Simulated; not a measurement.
# Cr2F4, PBE: a self-consistent calculation at fixed positions

Program: an electronic-structure code (development build), plane waves with its own PAW datasets. The cell is a known structure type with other elements put in, at an estimated volume. It was generated, and needn't be a real material.

## Input

Lengths are in Å, energies in eV and positions fractional. Keys for the starting density, mixing and convergence are left out.

```yaml
crystal:
  lattice:
    - [2.526272, 2.526272, 5.052544]
    - [-2.526272, 2.526272, 0.0]
    - [2.526272, 2.526272, 0.0]
  atoms:
    - { symbol: Cr, position: [0.0, 0.0, 0.0], spin: 3.0 }
    - { symbol: Cr, position: [0.5, 0.5, 0.0], spin: 3.0 }
    - { symbol: F, position: [0.25, 0.0, 0.25] }
    - { symbol: F, position: [0.75, 0.5, 0.25] }
    - { symbol: F, position: [0.25, 0.5, 0.75] }
    - { symbol: F, position: [0.75, 0.0, 0.75] }
kpoints:
  mp_grid: { grid: [4, 5, 6], shift: [0.5, 0.0, 0.0] }
magnetization:
  spin_polarized: true
scf:
  occupations: { method: fermi_dirac }
hamiltonian:
  pseudopotentials: { kind: paw }
  xc: pbe
basis:
  ecutwfc: 420
```

## Result

- Free energy: -9989.6542 eV per cell, -1664.9424 eV per atom (its zero depends on the PAW datasets)
- Energy extrapolated to zero smearing: -9989.5612 eV per cell
- Valence electrons: 56
- k-points at the start of the run: 36
- Spin: collinear
- Total spin moment of the cell: about 8.0 μB

Electrons near each atom are the smooth valence density's integral over a sphere (radii in Å: Cr 1.40, F 0.96). The spheres may overlap, only waves up to 11 Å⁻¹ are summed, and the values aren't ionic charges. The spin moments are the program's own, from other spheres that don't overlap.

| Atom | Electrons | Spin moment, μB |
|---|---|---|
| Cr 1 | 13.11 | 3.34 |
| Cr 2 | 13.11 | 3.34 |
| F 3 | 6.75 | 0.04 |
| F 4 | 6.75 | 0.04 |
| F 5 | 6.75 | 0.04 |
| F 6 | 6.75 | 0.04 |

Long-wave Fourier components of the smooth valence density, as its integral over the cell times exp(-iG·r), in electrons:

| h k l | d, Å | Re | Im |
|---|---|---|---|
| 2 0 1 | 2.917 | 18.5 | 0.00 |
| 0 0 1 | 2.917 | 18.5 | 0.00 |
| 1 1 0 | 2.917 | 18.5 | 0.00 |
| 1 -1 0 | 2.917 | 18.5 | 0.00 |
| 1 1 1 | 2.526 | -3.04 | 0.00 |
| 1 -1 1 | 2.526 | -3.04 | 0.00 |
| 2 0 0 | 2.526 | -3.03 | 0.00 |
| 0 2 0 | 1.786 | 25.8 | 0.00 |
| 1 1 -1 | 1.786 | 25.8 | 0.00 |
| 1 -1 -1 | 1.786 | 25.8 | 0.00 |
| 2 0 2 | 1.786 | 25.8 | 0.00 |
| 3 1 1 | 1.786 | 25.8 | 0.00 |
| 3 -1 1 | 1.786 | 25.8 | 0.00 |
| 0 2 1 | 1.523 | 9.41 | 0.00 |

This state isn't known to be the ground state.
